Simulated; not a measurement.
# Ca6Ge2O2H, a composed functional: a self-consistent calculation at fixed positions

Program: an electronic-structure code (development build), plane waves with its own PAW datasets. The cell is a crystal's, with a point defect. It was generated, and needn't be a real material.

## Input

Lengths are in Å, energies in eV and positions fractional. Keys for the starting density, mixing and convergence are left out.

```yaml
crystal:
  lattice:
    - [-3.711963, 3.365133, 4.821878]
    - [3.677964, -3.519255, 4.906818]
    - [3.436265, 3.243557, -4.930859]
  atoms:
    - { symbol: Ca, position: [0.260501, 0.243883, 0.980887] }
    - { symbol: Ca, position: [0.742399, 0.764726, 0.019756] }
    - { symbol: Ca, position: [0.26289, 0.273737, 0.515437] }
    - { symbol: Ca, position: [0.212194, 0.713014, 0.992759] }
    - { symbol: Ca, position: [0.744024, 0.733915, 0.507443] }
    - { symbol: Ca, position: [0.754621, 0.251784, 0.980791] }
    - { symbol: Ge, position: [0.261444, 0.750603, 0.51275] }
    - { symbol: Ge, position: [0.74946, 0.271362, 0.508729] }
    - { symbol: O, position: [0.987679, 0.985219, 0.01092] }
    - { symbol: O, position: [0.535462, 0.500595, 0.018938] }
    - { symbol: H, position: [0.025885, 0.938117, 0.500253] }
kpoints:
  mp_grid: { grid: [4, 3, 4], shift: [0.0, 0.0, 0.0] }
magnetization:
  spin_polarized: false
scf:
  occupations: { method: fermi_dirac, width: 0.0419 }
  lower_state_search: "off"
hamiltonian:
  pseudopotentials: { kind: paw }
  xc:
    exchange: { pbe: { weight: 1.0, kappa: 1.219, mu: 0.1641 } }
    correlation: { pbe: { weight: 1.0, beta: 0.0615 } }
basis:
  ecutwfc: 420
```

## Result

- Free energy: -20523.2657 eV per cell, -1865.7514 eV per atom (its zero depends on the PAW datasets)
- Energy extrapolated to zero smearing: -20523.2582 eV per cell
- Valence electrons: 101
- k-points at the start of the run: 26
- Spin: not polarised

Electrons near each atom are the smooth valence density's integral over a sphere (radii in Å: Ca 1.40, Ge 1.40, O 0.95, H 0.66). The spheres may overlap, only waves up to 11 Å⁻¹ are summed, and the values aren't ionic charges.

| Atom | Electrons |
|---|---|
| Ca 1 | 8.48 |
| Ca 2 | 8.57 |
| Ca 3 | 8.52 |
| Ca 4 | 8.45 |
| Ca 5 | 8.55 |
| Ca 6 | 8.46 |
| Ge 7 | 12.76 |
| Ge 8 | 12.77 |
| O 9 | 5.62 |
| O 10 | 5.66 |
| H 11 | 0.62 |

Long-wave Fourier components of the smooth valence density, as its integral over the cell times exp(-iG·r), in electrons:

| h k l | d, Å | Re | Im |
|---|---|---|---|
| 1 0 -1 | 5.757 | 0.16 | 1.67 |
| 0 1 0 | 5.708 | -3.76 | 0.80 |
| 0 1 -1 | 5.541 | -0.77 | 0.00 |
| 1 0 0 | 5.375 | 0.35 | 1.92 |
| 1 -1 0 | 5.035 | 2.72 | -2.19 |
| 1 1 -1 | 4.862 | 0.05 | 4.21 |
| 0 0 1 | 4.646 | 0.91 | 2.86 |
| 1 -1 -1 | 3.548 | 17.4 | 2.74 |
| 0 2 -1 | 3.531 | 17.7 | -0.90 |
| 2 0 -1 | 3.466 | 18.1 | -1.28 |
| 1 1 -2 | 3.409 | 18.5 | 2.16 |
| 1 1 0 | 3.312 | 17.8 | 1.27 |
| 1 -1 1 | 3.295 | 16.8 | -2.23 |
| 1 -2 0 | 3.077 | 5.03 | 0.14 |

This state isn't known to be the ground state.
